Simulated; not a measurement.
# F4P2N2, PBE: a self-consistent calculation at fixed positions

Program: an electronic-structure code (development build), plane waves with its own PAW datasets. The cell is a slab in vacuum. It was generated, and needn't be a real material.

## Input

Lengths are in Å, energies in eV and positions fractional. Keys for the starting density, mixing and convergence are left out.

```yaml
crystal:
  lattice:
    - [5.362824, 0.0, 0.0]
    - [0.004012, -4.845992, 0.0]
    - [0.0, 0.0, 13.993848]
  atoms:
    - { symbol: F, position: [0.03098, 0.936871, 0.231858] }
    - { symbol: F, position: [0.450647, 0.432233, 0.076781] }
    - { symbol: F, position: [0.051446, 0.926299, 0.081594] }
    - { symbol: F, position: [0.461732, 0.425028, 0.233107] }
    - { symbol: P, position: [0.878245, 0.011638, 0.153058] }
    - { symbol: P, position: [0.616951, 0.497343, 0.156145] }
    - { symbol: "N", position: [0.667531, 0.811482, 0.158255] }
    - { symbol: "N", position: [0.828627, 0.296138, 0.159238] }
kpoints:
  mp_grid: { grid: [4, 4, 1], shift: [0.5, 0.0, 0.0] }
magnetization:
  spin_polarized: false
scf:
  occupations: { method: fermi_dirac }
  lower_state_search: "off"
hamiltonian:
  pseudopotentials: { kind: paw }
  xc: pbe
basis:
  ecutwfc: 420
```

## Result

- Free energy: -5512.4832 eV per cell, -689.0604 eV per atom (its zero depends on the PAW datasets)
- Energy extrapolated to zero smearing: -5512.4832 eV per cell
- Valence electrons: 48
- k-points at the start of the run: 8
- Spin: not polarised

Electrons near each atom are the smooth valence density's integral over a sphere (radii in Å: F 0.96, P 1.39, N 1.02). The spheres may overlap, only waves up to 11 Å⁻¹ are summed, and the values aren't ionic charges.

| Atom | Electrons |
|---|---|
| F 1 | 6.99 |
| F 2 | 6.92 |
| F 3 | 6.96 |
| F 4 | 6.98 |
| P 5 | 12.19 |
| P 6 | 11.37 |
| N 7 | 5.62 |
| N 8 | 5.81 |

Long-wave Fourier components of the smooth valence density, as the integral over the cell of the density times exp(-iG·r), in electrons:

| h k l | d, Å | Re | Im |
|---|---|---|---|
| 0 0 1 | 13.994 | 24.3 | -36.4 |
| 0 0 2 | 6.997 | -12.5 | -30.1 |
| 1 0 0 | 5.363 | -0.10 | 5.67 |
| 1 0 1 | 5.008 | 5.39 | 2.79 |
| 1 0 -1 | 5.008 | -5.64 | 2.97 |
| 0 1 0 | 4.846 | 0.58 | -0.58 |
| 0 0 3 | 4.665 | -17.6 | -3.25 |
| 0 1 1 | 4.579 | -0.38 | -0.72 |
| 0 1 -1 | 4.579 | 0.74 | 0.61 |
| 1 0 2 | 4.256 | 6.23 | -4.11 |
| 1 0 -2 | 4.256 | -6.80 | -3.79 |
| 0 1 2 | 3.984 | -0.69 | -0.09 |
| 0 1 -2 | 3.984 | -0.51 | 1.20 |
| 1 1 0 | 3.597 | 22.3 | 6.31 |

This state isn't known to be the ground state.
